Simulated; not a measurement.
# SnRb2Br6, r2SCAN: a self-consistent calculation at fixed positions

Program: an electronic-structure code (development build), plane waves with its own PAW datasets. The cell is a known structure type with other elements put in, at an estimated volume. It was generated, and needn't be a real material.

## Input

Lengths are in Å, energies in eV and positions fractional. Keys for the starting density, mixing and convergence are left out.

```yaml
crystal:
  lattice:
    - [0.0, 5.380237, 5.380237]
    - [5.380237, 0.0, 5.380237]
    - [5.380237, 5.380237, 0.0]
  atoms:
    - { symbol: Sn, position: [0.0, 0.0, 0.0] }
    - { symbol: Rb, position: [0.25, 0.25, 0.25] }
    - { symbol: Rb, position: [0.75, 0.75, 0.75] }
    - { symbol: Br, position: [0.755, 0.245, 0.245] }
    - { symbol: Br, position: [0.245, 0.755, 0.245] }
    - { symbol: Br, position: [0.245, 0.755, 0.755] }
    - { symbol: Br, position: [0.755, 0.245, 0.755] }
    - { symbol: Br, position: [0.245, 0.245, 0.755] }
    - { symbol: Br, position: [0.755, 0.755, 0.245] }
kpoints:
  mp_grid: { grid: [3, 3, 3], shift: [0.0, 0.0, 0.0] }
magnetization:
  spin_polarized: false
scf:
  occupations: { method: gaussian, width: 0.0234 }
  lower_state_search: "off"
hamiltonian:
  pseudopotentials: { kind: paw }
  xc: r2scan
basis:
  ecutwfc: 500
```

## Result

- Free energy: -29364.3387 eV per cell, -3262.7043 eV per atom (its zero depends on the PAW datasets)
- Energy extrapolated to zero smearing: -29364.3387 eV per cell
- Valence electrons: 74
- k-points at the start of the run: 4
- Spin: not polarised

Electrons near each atom are the smooth valence density's integral over a sphere (radii in Å: Sn 1.40, Rb 1.40, Br 1.40). The spheres may overlap, only waves up to 11 Å⁻¹ are summed, and the values aren't ionic charges.

| Atom | Electrons |
|---|---|
| Sn 1 | 12.09 |
| Rb 2 | 7.43 |
| Rb 3 | 7.43 |
| Br 4 | 6.09 |
| Br 5 | 6.09 |
| Br 6 | 6.09 |
| Br 7 | 6.09 |
| Br 8 | 6.09 |
| Br 9 | 6.09 |

Long-wave Fourier components of the smooth valence density, as its integral over the cell times exp(-iG·r), in electrons:

| h k l | d, Å | Re | Im |
|---|---|---|---|
| 0 0 1 | 6.213 | 12.9 | 0.00 |
| 0 1 0 | 6.213 | 12.9 | 0.00 |
| 1 0 0 | 6.213 | 12.9 | 0.00 |
| 1 1 1 | 6.213 | 12.9 | 0.00 |
| 0 1 1 | 5.380 | 8.57 | 0.00 |
| 1 0 1 | 5.380 | 8.57 | 0.00 |
| 1 1 0 | 5.380 | 8.57 | 0.00 |
| 1 2 1 | 3.804 | 11.9 | 0.00 |
| 2 1 1 | 3.804 | 11.9 | 0.00 |
| 0 1 -1 | 3.804 | 11.9 | 0.00 |
| 1 0 -1 | 3.804 | 11.9 | 0.00 |
| 1 1 2 | 3.804 | 11.9 | 0.00 |
| 1 -1 0 | 3.804 | 11.9 | 0.00 |
| 0 1 2 | 3.244 | 8.33 | 0.00 |

This state isn't known to be the ground state.
